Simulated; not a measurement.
# Ge2Rh2Tb, r2SCAN with spin-orbit coupling: a self-consistent calculation at fixed positions

Program: an electronic-structure code (development build), plane waves with its own PAW datasets. The cell matches entry 1538021 of the Crystallography Open Database, at 0.984 times its volume per atom.

## Input

Lengths are in Å, energies in eV and positions fractional. Keys for the starting density, mixing and convergence are left out.

```yaml
crystal:
  lattice:
    - [0.0, 4.096494, 0.0]
    - [4.096494, 0.0, 0.0]
    - [2.048247, 2.048247, -5.113157]
  atoms:
    - { symbol: Ge, position: [0.38, 0.38, 0.24] }
    - { symbol: Ge, position: [0.62, 0.62, 0.76] }
    - { symbol: Rh, position: [0.75, 0.25, 0.5], spin: 1, spin_axis: [0.0, 1.0, 0.0] }
    - { symbol: Rh, position: [0.25, 0.75, 0.5], spin: 1, spin_axis: [0.0, 1.0, 0.0] }
    - { symbol: Tb, position: [0.0, 0.0, 0.0], spin: 6, spin_axis: [0.0, 1.0, 0.0] }
kpoints:
  mp_grid: { grid: [5, 5, 4], shift: [0.0, 0.0, 0.5] }
magnetization:
  noncollinear: true
  spin_orbit: true
scf:
  occupations: { method: fermi_dirac, width: 0.0315 }
hamiltonian:
  pseudopotentials: { kind: paw_fr }
  xc: r2scan
basis:
  ecutwfc: 500
```

## Result

- Free energy: -31359.2205 eV per cell, -6271.8441 eV per atom (its zero depends on the PAW datasets)
- Energy extrapolated to zero smearing: -31359.2164 eV per cell
- Valence electrons: 81
- k-points at the start of the run: 50
- Spin: spinor wavefunctions
- Total spin moment of the cell: about (0.0, 6.0, 0.0) μB

Electrons near each atom are the smooth valence density's integral over a sphere (radii in Å: Ge 1.40, Rh 1.40, Tb 1.40). The spheres may overlap, only waves up to 11 Å⁻¹ are summed, and the values aren't ionic charges. The spin moments are the program's own, under a smooth weight round each atom that overlaps its neighbours', so an atom can show some of a neighbour's spin and they needn't add up to the total.

| Atom | Electrons | Spin moment (x, y, z), μB |
|---|---|---|
| Ge 1 | 13.49 | 0.00, 0.00, 0.00 |
| Ge 2 | 13.49 | 0.00, 0.00, 0.00 |
| Rh 3 | 16.51 | 0.00, 0.01, 0.00 |
| Rh 4 | 16.51 | 0.00, 0.01, 0.00 |
| Tb 5 | 16.72 | 0.00, 5.73, 0.00 |

Long-wave Fourier components of the smooth valence density, as its integral over the cell times exp(-iG·r), in electrons:

| h k l | d, Å | Re | Im |
|---|---|---|---|
| 0 0 1 | 5.113 | -11.8 | 0.00 |
| 0 1 0 | 3.803 | -2.44 | 0.00 |
| 0 1 1 | 3.803 | -2.45 | 0.00 |
| 1 0 0 | 3.803 | -2.44 | 0.00 |
| 1 0 1 | 3.803 | -2.45 | 0.00 |
| 1 1 1 | 2.897 | 9.24 | 0.00 |
| 1 -1 0 | 2.897 | 9.24 | 0.00 |
| 0 1 2 | 2.620 | 21.6 | 0.00 |
| 0 1 -1 | 2.620 | 21.6 | 0.00 |
| 1 0 2 | 2.620 | 21.6 | 0.00 |
| 1 0 -1 | 2.620 | 21.6 | 0.00 |
| 0 0 2 | 2.557 | 10.8 | 0.00 |
| 1 1 0 | 2.520 | 29.0 | 0.00 |
| 1 1 2 | 2.520 | 29.0 | 0.00 |

This state isn't known to be the ground state. An open f shell has many self-consistent states, and a run often ends in a higher one.
